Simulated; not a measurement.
# AlTl2Cl6, r2SCAN: a self-consistent calculation at fixed positions

Program: an electronic-structure code (development build), plane waves with its own PAW datasets. The cell is a known structure type with other elements put in, at an estimated volume. It was generated, and needn't be a real material.

## Input

Lengths are in Å, energies in eV and positions fractional. Keys for the starting density, mixing and convergence are left out.

```yaml
crystal:
  lattice:
    - [0.0, 4.932548, 4.932548]
    - [4.932548, 0.0, 4.932548]
    - [4.932548, 4.932548, 0.0]
  atoms:
    - { symbol: Al, position: [0.0, 0.0, 0.0] }
    - { symbol: Tl, position: [0.25, 0.25, 0.25] }
    - { symbol: Tl, position: [0.75, 0.75, 0.75] }
    - { symbol: Cl, position: [0.755, 0.245, 0.245] }
    - { symbol: Cl, position: [0.245, 0.755, 0.245] }
    - { symbol: Cl, position: [0.245, 0.755, 0.755] }
    - { symbol: Cl, position: [0.755, 0.245, 0.755] }
    - { symbol: Cl, position: [0.245, 0.245, 0.755] }
    - { symbol: Cl, position: [0.755, 0.755, 0.245] }
kpoints:
  mp_grid: { grid: [3, 3, 3], shift: [0.0, 0.0, 0.0] }
magnetization:
  spin_polarized: false
scf:
  occupations: { method: cold, width: 0.0374 }
  lower_state_search: "off"
hamiltonian:
  pseudopotentials: { kind: paw }
  xc: r2scan
basis:
  ecutwfc: 500
```

## Result

- Free energy: -29969.9963 eV per cell, -3329.9996 eV per atom (its zero depends on the PAW datasets)
- Energy extrapolated to zero smearing: -29970.0001 eV per cell
- Valence electrons: 71
- k-points at the start of the run: 4
- Spin: not polarised

Electrons near each atom are the smooth valence density's integral over a sphere (radii in Å: Al 1.40, Tl 1.40, Cl 1.28). The spheres may overlap, only waves up to 11 Å⁻¹ are summed, and the values aren't ionic charges.

| Atom | Electrons |
|---|---|
| Al 1 | 2.02 |
| Tl 2 | 11.07 |
| Tl 3 | 11.07 |
| Cl 4 | 6.16 |
| Cl 5 | 6.16 |
| Cl 6 | 6.16 |
| Cl 7 | 6.16 |
| Cl 8 | 6.16 |
| Cl 9 | 6.16 |

Long-wave Fourier components of the smooth valence density, as its integral over the cell times exp(-iG·r), in electrons:

| h k l | d, Å | Re | Im |
|---|---|---|---|
| 0 0 1 | 5.696 | 2.80 | 0.00 |
| 0 1 0 | 5.696 | 2.80 | 0.00 |
| 1 0 0 | 5.696 | 2.80 | 0.00 |
| 1 1 1 | 5.696 | 2.80 | 0.00 |
| 0 1 1 | 4.933 | -7.40 | 0.00 |
| 1 0 1 | 4.933 | -7.40 | 0.00 |
| 1 1 0 | 4.933 | -7.40 | 0.00 |
| 0 1 -1 | 3.488 | 8.11 | 0.00 |
| 1 0 -1 | 3.488 | 8.11 | 0.00 |
| 1 1 2 | 3.488 | 8.11 | 0.00 |
| 1 2 1 | 3.488 | 8.11 | 0.00 |
| 1 -1 0 | 3.488 | 8.11 | 0.00 |
| 2 1 1 | 3.488 | 8.11 | 0.00 |
| 0 1 2 | 2.974 | 0.10 | 0.00 |

This state isn't known to be the ground state.
